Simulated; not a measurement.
# Yb4P4Ag4, a composed functional: a self-consistent calculation at fixed positions

Program: an electronic-structure code (development build), plane waves with its own PAW datasets. The cell is a known structure type with other elements put in, then strained and with its atoms displaced. It was generated, and needn't be a real material.

## Input

Lengths are in Å, energies in eV and positions fractional. Keys for the starting density, mixing and convergence are left out.

```yaml
crystal:
  lattice:
    - [7.393475, -0.032216, -0.021246]
    - [-0.019285, 4.328272, 0.00571]
    - [-0.023202, 0.010416, 8.037732]
  atoms:
    - { symbol: Yb, position: [0.010148, 0.239257, 0.67919] }
    - { symbol: Yb, position: [0.551433, 0.747271, 0.208621] }
    - { symbol: Yb, position: [0.550564, 0.244959, 0.844964] }
    - { symbol: Yb, position: [0.986846, 0.706663, 0.313175] }
    - { symbol: P, position: [0.221462, 0.229599, 0.376265] }
    - { symbol: P, position: [0.246879, 0.715393, 0.877748] }
    - { symbol: P, position: [0.819449, 0.222909, 0.135008] }
    - { symbol: P, position: [0.767724, 0.813669, 0.606579] }
    - { symbol: Ag, position: [0.14796, 0.234918, 0.055172] }
    - { symbol: Ag, position: [0.348304, 0.830631, 0.541115] }
    - { symbol: Ag, position: [0.637235, 0.251219, 0.45551] }
    - { symbol: Ag, position: [0.854939, 0.701029, 0.968689] }
kpoints:
  mp_grid: { grid: [3, 4, 3], shift: [0.0, 0.0, 0.5] }
magnetization:
  spin_polarized: false
scf:
  occupations: { method: fermi_dirac }
  lower_state_search: "off"
hamiltonian:
  pseudopotentials: { kind: paw }
  xc: { exchange: { pbe: 0.6, slater: 0.4 }, correlation: pbesol }
basis:
  ecutwfc: 420
```

## Result

- Free energy: -87797.7507 eV per cell, -7316.4792 eV per atom (its zero depends on the PAW datasets)
- Energy extrapolated to zero smearing: -87797.6004 eV per cell
- Valence electrons: 192
- k-points at the start of the run: 19
- Spin: not polarised

Electrons near each atom are the smooth valence density's integral over a sphere (radii in Å: Yb 1.40, P 1.39, Ag 1.40). The spheres may overlap, only waves up to 11 Å⁻¹ are summed, and the values aren't ionic charges.

| Atom | Electrons |
|---|---|
| Yb 1 | 22.07 |
| Yb 2 | 22.05 |
| Yb 3 | 21.98 |
| Yb 4 | 22.15 |
| P 5 | 4.52 |
| P 6 | 4.30 |
| P 7 | 4.62 |
| P 8 | 4.48 |
| Ag 9 | 18.14 |
| Ag 10 | 18.09 |
| Ag 11 | 18.13 |
| Ag 12 | 18.16 |

Long-wave Fourier components of the smooth valence density, as its integral over the cell times exp(-iG·r), in electrons:

| h k l | d, Å | Re | Im |
|---|---|---|---|
| 0 0 1 | 8.038 | -0.63 | -7.10 |
| 1 0 0 | 7.393 | 4.98 | 12.8 |
| 1 0 -1 | 5.457 | 2.02 | 5.75 |
| 1 0 1 | 5.426 | 9.86 | 5.98 |
| 0 1 0 | 4.328 | 2.00 | -3.46 |
| 0 0 2 | 4.019 | 2.71 | 3.86 |
| 0 1 1 | 3.815 | 34.8 | 3.91 |
| 0 1 -1 | 3.807 | -53.5 | -9.52 |
| 1 -1 0 | 3.750 | -5.48 | -9.09 |
| 1 1 0 | 3.721 | -13.4 | -8.99 |
| 2 0 0 | 3.697 | 41.7 | -20.2 |
| 1 0 -2 | 3.539 | 14.3 | 5.75 |
| 1 0 2 | 3.522 | -20.8 | -18.8 |
| 1 -1 -1 | 3.405 | 33.9 | 6.53 |

This state isn't known to be the ground state.
